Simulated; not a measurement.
# BaPGeO8Zr, r2SCAN: a self-consistent calculation at fixed positions

Program: an electronic-structure code (development build), plane waves with its own PAW datasets. The cell is a crystal's, with a point defect. It was generated, and needn't be a real material.

## Input

Lengths are in Å, energies in eV and positions fractional. Keys for the starting density, mixing and convergence are left out.

```yaml
crystal:
  lattice:
    - [5.15358, 0.036965, -0.043709]
    - [-2.544778, 4.494552, 0.03223]
    - [-0.06552, 0.017958, 7.806753]
  atoms:
    - { symbol: Ba, position: [0.002231, 0.000806, 0.004678] }
    - { symbol: P, position: [0.325788, 0.65964, 0.732187] }
    - { symbol: Ge, position: [0.66393, 0.329786, 0.268238] }
    - { symbol: O, position: [0.335458, 0.674095, 0.929595] }
    - { symbol: O, position: [0.669884, 0.334776, 0.072644] }
    - { symbol: Zr, position: [0.999058, 0.002477, 0.499949] }
    - { symbol: O, position: [0.175107, 0.352006, 0.663259] }
    - { symbol: O, position: [0.649658, 0.822682, 0.6635] }
    - { symbol: O, position: [0.174224, 0.825961, 0.663417] }
    - { symbol: O, position: [0.339522, 0.172497, 0.336545] }
    - { symbol: O, position: [0.83269, 0.652456, 0.333599] }
    - { symbol: O, position: [0.821509, 0.170486, 0.330119] }
kpoints:
  mp_grid: { grid: [4, 4, 3], shift: [0.5, 0.5, 0.0] }
magnetization:
  spin_polarized: false
scf:
  occupations: { method: fermi_dirac }
  lower_state_search: "off"
hamiltonian:
  pseudopotentials: { kind: paw }
  xc: r2scan
basis:
  ecutwfc: 500
```

## Result

- Free energy: -19775.7948 eV per cell, -1647.9829 eV per atom (its zero depends on the PAW datasets)
- Energy extrapolated to zero smearing: -19775.6780 eV per cell
- Valence electrons: 89
- k-points at the start of the run: 24
- Spin: not polarised

Electrons near each atom are the smooth valence density's integral over a sphere (radii in Å: Ba 1.40, P 1.39, Ge 1.40, O 0.95, Zr 1.40). The spheres may overlap, only waves up to 11 Å⁻¹ are summed, and the values aren't ionic charges.

| Atom | Electrons |
|---|---|
| Ba 1 | 7.27 |
| P 2 | 10.06 |
| Ge 3 | 18.87 |
| O 4 | 5.85 |
| O 5 | 5.91 |
| Zr 6 | 10.60 |
| O 7 | 6.04 |
| O 8 | 5.97 |
| O 9 | 6.04 |
| O 10 | 6.01 |
| O 11 | 6.01 |
| O 12 | 6.13 |

Long-wave Fourier components of the smooth valence density, as its integral over the cell times exp(-iG·r), in electrons:

| h k l | d, Å | Re | Im |
|---|---|---|---|
| 0 0 1 | 7.806 | -11.4 | -9.32 |
| 0 1 0 | 4.513 | 5.47 | -7.40 |
| 1 0 0 | 4.503 | 5.38 | 7.08 |
| 1 -1 0 | 4.447 | 4.78 | -7.30 |
| 1 0 -1 | 3.921 | -31.8 | -4.27 |
| 0 1 1 | 3.915 | -31.9 | 4.38 |
| 0 0 2 | 3.903 | -8.77 | 1.37 |
| 0 1 -1 | 3.899 | 15.8 | -2.63 |
| 1 -1 -1 | 3.893 | 15.1 | -3.37 |
| 1 0 1 | 3.880 | 15.4 | 3.29 |
| 1 -1 1 | 3.836 | -31.7 | 4.63 |
| 1 0 -2 | 2.967 | 13.2 | -5.99 |
| 0 1 2 | 2.959 | 13.5 | 6.43 |
| 1 -1 -2 | 2.958 | 6.32 | 7.72 |

This state isn't known to be the ground state.
